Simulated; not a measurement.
# W2, a composed functional: a self-consistent calculation at fixed positions

Program: an electronic-structure code (development build), plane waves with its own PAW datasets. The cell is a known structure type with other elements put in, at an estimated volume. It was generated, and needn't be a real material.

## Input

Lengths are in Å, energies in eV and positions fractional. Keys for the starting density, mixing and convergence are left out.

```yaml
crystal:
  lattice:
    - [1.34593484, 2.33122525, 0.0]
    - [-1.34593484, 2.33122525, 0.0]
    - [0.0, 0.0, 4.3243573]
  atoms:
    - { symbol: W, position: [0.3333, 0.3334, 0.25], spin: 1.0 }
    - { symbol: W, position: [0.6666, 0.6667, 0.75], spin: 1.0 }
kpoints:
  mp_grid: { grid: [8, 8, 4], shift: [0, 0, 0] }
magnetization:
  spin_polarized: true
scf:
  occupations: { method: fermi_dirac }
hamiltonian:
  pseudopotentials: { kind: paw }
  xc: { exchange: pbesol, correlation: pbesol, exx: { coeff: 0.34 } }
basis:
  ecutwfc: 420
```

## Result

- Free energy: -20603.3606 eV per cell, -10301.6803 eV per atom (its zero depends on the PAW datasets)
- Energy extrapolated to zero smearing: -20603.3568 eV per cell
- Valence electrons: 28
- k-points at the start of the run: 63
- Spin: collinear, with every site's spin moment under 0.01 μB

Electrons near each atom are the smooth valence density's integral over a sphere (radii in Å: W 1.40). The spheres may overlap, only waves up to 11 Å⁻¹ are summed, and the values aren't ionic charges.

| Atom | Electrons |
|---|---|
| W 1 | 13.25 |
| W 2 | 13.25 |

Long-wave Fourier components of the smooth valence density, as its integral over the cell times exp(-iG·r), in electrons:

| h k l | d, Å | Re | Im |
|---|---|---|---|
| 0 1 0 | 2.331 | -5.19 | 0.00 |
| 1 0 0 | 2.331 | -5.19 | 0.00 |
| 1 1 0 | 2.331 | -5.19 | 0.00 |
| 0 0 2 | 2.162 | -8.96 | 0.00 |
| 0 1 1 | 2.052 | -7.01 | 0.00 |
| 0 1 -1 | 2.052 | 7.01 | 0.00 |
| 1 0 1 | 2.052 | -7.01 | 0.00 |
| 1 0 -1 | 2.052 | 7.01 | 0.00 |
| 1 1 1 | 2.052 | 7.01 | 0.00 |
| 1 1 -1 | 2.052 | -7.01 | 0.00 |
| 0 1 2 | 1.585 | 2.17 | 0.00 |
| 0 1 -2 | 1.585 | 2.17 | 0.00 |
| 1 0 2 | 1.585 | 2.17 | 0.00 |
| 1 0 -2 | 1.585 | 2.17 | 0.00 |

This state isn't known to be the ground state.
